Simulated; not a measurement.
# PrCo2B2, r2SCAN: a self-consistent calculation at fixed positions

Program: an electronic-structure code (development build), plane waves with its own PAW datasets. The cell is a known structure type with other elements put in, then strained and with its atoms displaced. It was generated, and needn't be a real material.

## Input

Lengths are in Å, energies in eV and positions fractional. Keys for the starting density, mixing and convergence are left out.

```yaml
crystal:
  lattice:
    - [-0.115785, 3.698836, 0.031778]
    - [3.607179, -0.115785, 0.003825]
    - [1.740677, 1.749818, -4.801529]
  atoms:
    - { symbol: Pr, position: [0.998321, 0.009749, 0.010231] }
    - { symbol: Co, position: [0.75407, 0.245187, 0.494506] }
    - { symbol: Co, position: [0.256853, 0.751533, 0.496519] }
    - { symbol: B, position: [0.373305, 0.382125, 0.248303] }
    - { symbol: B, position: [0.639252, 0.629414, 0.743719] }
kpoints:
  mp_grid: { grid: [5, 5, 4], shift: [0.0, 0.0, 0.5] }
magnetization:
  spin_polarized: false
scf:
  occupations: { method: fermi_dirac }
  lower_state_search: standard
hamiltonian:
  pseudopotentials: { kind: paw }
  xc: r2scan
basis:
  ecutwfc: 500
```

## Result

- Free energy: -17524.9801 eV per cell, -3504.9960 eV per atom (its zero depends on the PAW datasets)
- Energy extrapolated to zero smearing: -17524.8447 eV per cell
- Valence electrons: 53
- k-points at the start of the run: 50
- Spin: not polarised

Electrons near each atom are the smooth valence density's integral over a sphere (radii in Å: Pr 1.40, Co 1.39, B 1.15). The spheres may overlap, only waves up to 11 Å⁻¹ are summed, and the values aren't ionic charges.

| Atom | Electrons |
|---|---|
| Pr 1 | 10.48 |
| Co 2 | 17.10 |
| Co 3 | 17.09 |
| B 4 | 2.74 |
| B 5 | 2.70 |

Long-wave Fourier components of the smooth valence density, as its integral over the cell times exp(-iG·r), in electrons:

| h k l | d, Å | Re | Im |
|---|---|---|---|
| 0 0 1 | 4.819 | -21.1 | -1.44 |
| 1 0 0 | 3.469 | 4.24 | 0.17 |
| 1 0 1 | 3.429 | 4.60 | -0.32 |
| 0 1 0 | 3.377 | 4.72 | -0.32 |
| 0 1 1 | 3.371 | 3.51 | -0.83 |
| 1 -1 0 | 2.664 | -16.8 | 1.39 |
| 1 1 1 | 2.500 | -16.7 | -0.66 |
| 1 0 -1 | 2.445 | 5.27 | 0.19 |
| 0 0 2 | 2.409 | 23.8 | 0.67 |
| 1 0 2 | 2.403 | 4.42 | -0.43 |
| 0 1 -1 | 2.401 | 4.64 | -0.07 |
| 0 1 2 | 2.394 | 5.60 | -0.63 |
| 1 -1 -1 | 2.342 | 25.0 | -1.10 |
| 1 -1 1 | 2.321 | 25.1 | -0.33 |

This state isn't known to be the ground state.
